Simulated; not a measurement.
# Ni4S4Tl2, r2SCAN: a self-consistent calculation at fixed positions

Program: an electronic-structure code (development build), plane waves with its own PAW datasets. The cell matches entry 1538745 of the Crystallography Open Database, at 0.997 times its volume per atom.

## Input

Lengths are in Å, energies in eV and positions fractional. Keys for the starting density, mixing and convergence are left out.

```yaml
crystal:
  lattice:
    - [-1.89404169, 1.89404169, 6.37840516]
    - [1.89404169, -1.89404169, 6.37840516]
    - [3.78808338, 3.78808338, -12.75681032]
  atoms:
    - { symbol: Ni, position: [0.75, 0.25, 0.25] }
    - { symbol: Ni, position: [0.75, 0.25, 0.75] }
    - { symbol: Ni, position: [0.25, 0.75, 0.25] }
    - { symbol: Ni, position: [0.25, 0.75, 0.75] }
    - { symbol: S, position: [0.36, 0.36, 0.0] }
    - { symbol: S, position: [0.36, 0.36, 0.5] }
    - { symbol: S, position: [0.64, 0.64, 0.0] }
    - { symbol: S, position: [0.64, 0.64, 0.5] }
    - { symbol: Tl, position: [0.0, 0.0, 0.0] }
    - { symbol: Tl, position: [0.0, 0.0, 0.5] }
kpoints:
  mp_grid: { grid: [5, 5, 4], shift: [0.0, 0.0, 0.0] }
magnetization:
  spin_polarized: true
scf:
  occupations: { method: fermi_dirac }
hamiltonian:
  pseudopotentials: { kind: paw }
  xc: r2scan
basis:
  ecutwfc: 500
```

## Result

- Free energy: -49925.1019 eV per cell, -4992.5102 eV per atom (its zero depends on the PAW datasets)
- Energy extrapolated to zero smearing: -49925.0007 eV per cell
- Valence electrons: 122
- k-points at the start of the run: 33
- Spin: collinear
- Total spin moment of the cell: about 5.6 μB

Electrons near each atom are the smooth valence density's integral over a sphere (radii in Å: Ni 1.38, S 1.32, Tl 1.40). The spheres may overlap, only waves up to 11 Å⁻¹ are summed, and the values aren't ionic charges. The spin moments are the program's own, from other spheres that don't overlap.

| Atom | Electrons | Spin moment, μB |
|---|---|---|
| Ni 1 | 17.68 | 1.10 |
| Ni 2 | 17.68 | 1.10 |
| Ni 3 | 17.68 | 1.10 |
| Ni 4 | 17.68 | 1.10 |
| S 5 | 5.41 | 0.24 |
| S 6 | 5.41 | 0.24 |
| S 7 | 5.41 | 0.24 |
| S 8 | 5.41 | 0.24 |
| Tl 9 | 11.22 | 0.03 |
| Tl 10 | 11.22 | 0.03 |

Long-wave Fourier components of the smooth valence density, as its integral over the cell times exp(-iG·r), in electrons:

| h k l | d, Å | Re | Im |
|---|---|---|---|
| 1 1 -2 | 6.378 | -48.7 | 0.00 |
| 1 0 -2 | 3.631 | 7.71 | 0.00 |
| 0 1 0 | 3.631 | 7.71 | 0.00 |
| 0 1 -2 | 3.631 | 7.71 | 0.00 |
| 1 0 0 | 3.631 | 7.71 | 0.00 |
| 2 2 -4 | 3.189 | 59.8 | 0.00 |
| 2 1 -4 | 2.829 | 21.1 | 0.00 |
| 1 2 -4 | 2.829 | 21.1 | 0.00 |
| 1 2 -2 | 2.829 | 21.1 | 0.00 |
| 2 1 -2 | 2.829 | 21.1 | 0.00 |
| 0 0 2 | 2.679 | -30.7 | 0.00 |
| 1 -1 0 | 2.679 | -30.7 | 0.00 |
| 1 1 0 | 2.470 | 58.6 | 0.00 |
| 1 1 -4 | 2.470 | 58.6 | 0.00 |

This state isn't known to be the ground state.
